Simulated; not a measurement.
# Ti5Se8Tl, PBE: a self-consistent calculation at fixed positions

Program: an electronic-structure code (development build), plane waves with its own PAW datasets. The cell is strained, with displaced atoms. It was generated, and needn't be a real material.

## Input

Lengths are in Å, energies in eV and positions fractional. Keys for the starting density, mixing and convergence are left out.

```yaml
crystal:
  lattice:
    - [-0.024577, 3.51616, 0.076229]
    - [9.362929, -1.822458, -0.012191]
    - [2.190218, -0.203106, -9.18423]
  atoms:
    - { symbol: Ti, position: [0.160635, 0.311435, 0.512947] }
    - { symbol: Ti, position: [0.823218, 0.693226, 0.500872] }
    - { symbol: Ti, position: [0.791457, 0.581639, 0.875263] }
    - { symbol: Ti, position: [0.234949, 0.405044, 0.155948] }
    - { symbol: Se, position: [0.643262, 0.315263, 0.983968] }
    - { symbol: Se, position: [0.355793, 0.68919, 0.991564] }
    - { symbol: Se, position: [0.886806, 0.839339, 0.687683] }
    - { symbol: Se, position: [0.072156, 0.129852, 0.319557] }
    - { symbol: Ti, position: [0.523051, 0.00286, 0.509633] }
    - { symbol: Se, position: [0.212869, 0.49735, 0.673869] }
    - { symbol: Se, position: [0.771549, 0.473543, 0.3468] }
    - { symbol: Se, position: [0.542995, 0.176891, 0.705995] }
    - { symbol: Se, position: [0.415737, 0.827046, 0.313635] }
    - { symbol: Tl, position: [0.972218, 0.007701, 0.998663] }
kpoints:
  mp_grid: { grid: [5, 2, 2], shift: [0.5, 0.0, 0.5] }
magnetization:
  spin_polarized: false
scf:
  occupations: { method: fermi_dirac }
  lower_state_search: "off"
hamiltonian:
  pseudopotentials: { kind: paw }
  xc: pbe
basis:
  ecutwfc: 420
```

## Result

- Free energy: -67709.4102 eV per cell, -4836.3864 eV per atom (its zero depends on the PAW datasets)
- Energy extrapolated to zero smearing: -67709.2306 eV per cell
- Valence electrons: 201
- k-points at the start of the run: 10
- Spin: not polarised

Electrons near each atom are the smooth valence density's integral over a sphere (radii in Å: Ti 1.40, Se 1.40, Tl 1.40). The spheres may overlap, only waves up to 11 Å⁻¹ are summed, and the values aren't ionic charges.

| Atom | Electrons |
|---|---|
| Ti 1 | 10.89 |
| Ti 2 | 10.82 |
| Ti 3 | 11.04 |
| Ti 4 | 10.75 |
| Se 5 | 15.10 |
| Se 6 | 15.15 |
| Se 7 | 15.16 |
| Se 8 | 15.09 |
| Ti 9 | 10.83 |
| Se 10 | 15.08 |
| Se 11 | 15.18 |
| Se 12 | 15.03 |
| Se 13 | 15.02 |
| Tl 14 | 11.14 |

Long-wave Fourier components of the smooth valence density, as the integral over the cell of the density times exp(-iG·r), in electrons:

| h k l | d, Å | Re | Im |
|---|---|---|---|
| 0 0 1 | 9.184 | -15.1 | 4.62 |
| 0 1 0 | 9.101 | -13.6 | -2.45 |
| 0 1 1 | 7.362 | -16.9 | -2.93 |
| 0 1 -1 | 5.831 | -5.67 | 2.64 |
| 0 0 2 | 4.592 | 9.24 | 7.19 |
| 0 2 0 | 4.551 | -1.80 | 4.24 |
| 0 1 2 | 4.539 | -10.3 | 1.95 |
| 0 2 1 | 4.509 | 7.16 | -9.01 |
| 0 1 -2 | 3.768 | 2.79 | 3.67 |
| 0 2 -1 | 3.750 | -16.2 | 0.39 |
| 0 2 2 | 3.681 | 6.23 | -1.74 |
| 1 -1 0 | 3.452 | 2.63 | 0.89 |
| 1 0 0 | 3.447 | -1.93 | 2.63 |
| 1 -1 -1 | 3.326 | -14.8 | -1.12 |

This state isn't known to be the ground state.
